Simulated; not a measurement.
# Ag12O12Rb12, revPBE: a self-consistent calculation at fixed positions

Program: an electronic-structure code (development build), plane waves with its own PAW datasets. The cell is a slab in vacuum. It was generated, and needn't be a real material.

## Input

Lengths are in Å, energies in eV and positions fractional. Keys for the starting density, mixing and convergence are left out.

```yaml
crystal:
  lattice:
    - [7.496566, 0.0, 0.0]
    - [-1.319919, 7.343649, 0.0]
    - [0.0, 0.0, 30.5701756]
  atoms:
    - { symbol: Ag, position: [0.026409, 0.280089, 0.27804878] }
    - { symbol: Ag, position: [0.305432, 0.033502, 0.43112284] }
    - { symbol: Ag, position: [0.555839, 0.788134, 0.58945603] }
    - { symbol: Ag, position: [0.727977, 0.987349, 0.2799193] }
    - { symbol: Ag, position: [0.997172, 0.721504, 0.43412082] }
    - { symbol: Ag, position: [0.264163, 0.48135, 0.58753405] }
    - { symbol: Ag, position: [0.204561, 0.511773, 0.38690163] }
    - { symbol: Ag, position: [0.453998, 0.272735, 0.54193198] }
    - { symbol: Ag, position: [0.741655, 0.014567, 0.69837672] }
    - { symbol: Ag, position: [0.513378, 0.816048, 0.38899827] }
    - { symbol: Ag, position: [0.765043, 0.565455, 0.5436333] }
    - { symbol: Ag, position: [0.038612, 0.314402, 0.69903011] }
    - { symbol: O, position: [0.538458, 0.066907, 0.4101393] }
    - { symbol: O, position: [0.801445, 0.815039, 0.56814034] }
    - { symbol: O, position: [0.087192, 0.561896, 0.72195122] }
    - { symbol: O, position: [0.759182, 0.221937, 0.29966855] }
    - { symbol: O, position: [0.031426, 0.994879, 0.45339679] }
    - { symbol: O, position: [0.311794, 0.753361, 0.60917643] }
    - { symbol: O, position: [0.951404, 0.475463, 0.41156929] }
    - { symbol: O, position: [0.222029, 0.229861, 0.56756492] }
    - { symbol: O, position: [0.506219, 0.979071, 0.72060155] }
    - { symbol: O, position: [0.464027, 0.55212, 0.36703542] }
    - { symbol: O, position: [0.713985, 0.299372, 0.52136949] }
    - { symbol: O, position: [0.003599, 0.059973, 0.67466342] }
    - { symbol: Rb, position: [0.349699, 0.675731, 0.28399406] }
    - { symbol: Rb, position: [0.624246, 0.412018, 0.43817063] }
    - { symbol: Rb, position: [0.880382, 0.163757, 0.59722739] }
    - { symbol: Rb, position: [0.431323, 0.220498, 0.330262] }
    - { symbol: Rb, position: [0.702634, 0.959813, 0.48803303] }
    - { symbol: Rb, position: [0.964251, 0.721061, 0.64439979] }
    - { symbol: Rb, position: [0.892582, 0.133134, 0.38529699] }
    - { symbol: Rb, position: [0.145981, 0.896313, 0.53680617] }
    - { symbol: Rb, position: [0.411261, 0.649684, 0.69476121] }
    - { symbol: Rb, position: [0.795131, 0.568169, 0.33124989] }
    - { symbol: Rb, position: [0.071032, 0.338249, 0.48513173] }
    - { symbol: Rb, position: [0.328948, 0.077355, 0.64166457] }
kpoints:
  mp_grid: { grid: [3, 3, 1], shift: [0.0, 0.0, 0.0] }
magnetization:
  spin_polarized: false
scf:
  occupations: { method: gaussian, width: 0.0311 }
  lower_state_search: "off"
hamiltonian:
  pseudopotentials: { kind: paw }
  xc: revpbe
efield:
  axis: 3
  dipole_correction: true
  amplitude: -0.132
basis:
  ecutwfc: 420
```

## Result

- Free energy: -137231.9178 eV per cell, -3811.9977 eV per atom (its zero depends on the PAW datasets)
- Energy extrapolated to zero smearing: -137231.9010 eV per cell
- Valence electrons: 408
- k-points at the start of the run: 5
- Spin: not polarised

Electrons near each atom are the smooth valence density's integral over a sphere (radii in Å: Ag 1.40, O 0.95, Rb 1.40). The spheres may overlap, only waves up to 11 Å⁻¹ are summed, and the values aren't ionic charges.

| Atom | Electrons |
|---|---|
| Ag 1 | 18.05 |
| Ag 2 | 18.50 |
| Ag 3 | 18.59 |
| Ag 4 | 18.38 |
| Ag 5 | 18.35 |
| Ag 6 | 18.34 |
| Ag 7 | 18.33 |
| Ag 8 | 18.52 |
| Ag 9 | 18.38 |
| Ag 10 | 18.35 |
| Ag 11 | 18.30 |
| Ag 12 | 18.29 |
| O 13 | 5.76 |
| O 14 | 5.70 |
| O 15 | 5.47 |
| O 16 | 5.69 |
| O 17 | 5.61 |
| O 18 | 5.67 |
| O 19 | 5.70 |
| O 20 | 5.74 |
| O 21 | 5.52 |
| O 22 | 5.64 |
| O 23 | 5.62 |
| O 24 | 5.60 |
| Rb 25 | 7.47 |
| Rb 26 | 7.56 |
| Rb 27 | 7.54 |
| Rb 28 | 7.53 |
| Rb 29 | 7.54 |
| Rb 30 | 7.52 |
| Rb 31 | 7.55 |
| Rb 32 | 7.54 |
| Rb 33 | 7.53 |
| Rb 34 | 7.52 |
| Rb 35 | 7.53 |
| Rb 36 | 7.55 |

Long-wave Fourier components of the smooth valence density, as the integral over the cell of the density times exp(-iG·r), in electrons:

| h k l | d, Å | Re | Im |
|---|---|---|---|
| 0 0 1 | 30.570 | -272 | -8.31 |
| 0 0 2 | 15.285 | 27.0 | 2.64 |
| 0 0 3 | 10.190 | 72.6 | 3.40 |
| 0 0 4 | 7.643 | -18.5 | 0.00 |
| 1 0 0 | 7.378 | 5.16 | 3.19 |
| 0 1 0 | 7.344 | 8.77 | -8.10 |
| 1 0 1 | 7.172 | 15.6 | 11.1 |
| 1 0 -1 | 7.172 | -0.69 | 2.55 |
| 0 1 1 | 7.141 | -2.71 | -1.80 |
| 0 1 -1 | 7.141 | 10.6 | -9.31 |
| 1 0 2 | 6.645 | -19.4 | -16.9 |
| 1 0 -2 | 6.645 | -23.6 | -15.5 |
| 0 1 2 | 6.619 | -22.5 | 18.2 |
| 0 1 -2 | 6.619 | -17.9 | 22.0 |

This state isn't known to be the ground state.
